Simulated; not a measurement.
# Y2O10Cl2Zn4Pd2, PBE: a self-consistent calculation at fixed positions

Program: an electronic-structure code (development build), plane waves with its own PAW datasets. The cell is a stack of two films. It was generated, and needn't be a real material.

## Input

Lengths are in Å, energies in eV and positions fractional. Keys for the starting density, mixing and convergence are left out.

```yaml
crystal:
  lattice:
    - [5.775027, -0.118229, 0.053517]
    - [3.0142, -6.19215, -0.037994]
    - [0.074097, 0.083667, 7.889994]
  atoms:
    - { symbol: "Y", position: [0.015853, 0.684414, 0.263035] }
    - { symbol: "Y", position: [0.665514, 0.37981, 0.14221] }
    - { symbol: O, position: [0.800406, 0.614428, 0.028022] }
    - { symbol: O, position: [0.307628, 0.60422, 0.023098] }
    - { symbol: Cl, position: [0.254351, 0.225876, 0.073669] }
    - { symbol: Cl, position: [0.435266, 0.841025, 0.324249] }
    - { symbol: Zn, position: [0.520421, 0.097723, 0.466969] }
    - { symbol: Zn, position: [0.515721, 0.596342, 0.46713] }
    - { symbol: Zn, position: [0.673934, 0.266337, 0.739928] }
    - { symbol: Zn, position: [0.016972, 0.095713, 0.469869] }
    - { symbol: Pd, position: [0.012942, 0.601893, 0.67177] }
    - { symbol: Pd, position: [0.344075, 0.93485, 0.808424] }
    - { symbol: O, position: [0.511404, 0.104952, 0.873066] }
    - { symbol: O, position: [0.841673, 0.940784, 0.606103] }
    - { symbol: O, position: [0.345843, 0.936766, 0.603568] }
    - { symbol: O, position: [0.349364, 0.429905, 0.600189] }
    - { symbol: O, position: [0.508823, 0.600891, 0.86961] }
    - { symbol: O, position: [0.848627, 0.436501, 0.60621] }
    - { symbol: O, position: [0.008774, 0.103608, 0.876117] }
    - { symbol: O, position: [0.013492, 0.603654, 0.878673] }
kpoints:
  mp_grid: { grid: [4, 3, 3], shift: [0.5, 0.5, 0.5] }
magnetization:
  spin_polarized: false
scf:
  occupations: { method: fermi_dirac }
  lower_state_search: "off"
hamiltonian:
  pseudopotentials: { kind: paw }
  xc: pbe
basis:
  ecutwfc: 420
```

## Result

- Free energy: -42729.4317 eV per cell, -2136.4716 eV per atom (its zero depends on the PAW datasets)
- Energy extrapolated to zero smearing: -42729.2420 eV per cell
- Valence electrons: 180
- k-points at the start of the run: 18
- Spin: not polarised

Electrons near each atom are the smooth valence density's integral over a sphere (radii in Å: Y 1.40, O 0.95, Cl 1.28, Zn 1.40, Pd 1.40). The spheres may overlap, only waves up to 11 Å⁻¹ are summed, and the values aren't ionic charges.

| Atom | Electrons |
|---|---|
| Y 1 | 8.74 |
| Y 2 | 8.88 |
| O 3 | 5.54 |
| O 4 | 5.55 |
| Cl 5 | 6.22 |
| Cl 6 | 6.60 |
| Zn 7 | 11.38 |
| Zn 8 | 11.99 |
| Zn 9 | 11.55 |
| Zn 10 | 11.38 |
| Pd 11 | 18.73 |
| Pd 12 | 18.68 |
| O 13 | 5.58 |
| O 14 | 5.59 |
| O 15 | 5.98 |
| O 16 | 5.70 |
| O 17 | 5.47 |
| O 18 | 5.66 |
| O 19 | 5.64 |
| O 20 | 5.74 |

Long-wave Fourier components of the smooth valence density, as its integral over the cell times exp(-iG·r), in electrons:

| h k l | d, Å | Re | Im |
|---|---|---|---|
| 0 0 1 | 7.888 | -18.1 | 38.0 |
| 0 1 0 | 6.128 | -4.73 | 6.44 |
| 1 1 0 | 5.306 | 2.55 | -7.83 |
| 1 0 0 | 5.139 | -9.89 | -4.67 |
| 0 1 -1 | 4.891 | -11.3 | -5.16 |
| 0 1 1 | 4.789 | -8.23 | 6.34 |
| 1 1 1 | 4.420 | -3.13 | -7.88 |
| 1 1 -1 | 4.386 | -3.97 | 0.41 |
| 1 0 1 | 4.359 | 3.17 | -2.51 |
| 1 0 -1 | 4.255 | -3.91 | -7.48 |
| 0 0 2 | 3.944 | 5.78 | -0.45 |
| 1 2 0 | 3.401 | -1.66 | -29.8 |
| 0 1 -2 | 3.350 | 5.09 | -33.0 |
| 0 1 2 | 3.284 | -4.74 | 19.1 |

This state isn't known to be the ground state.
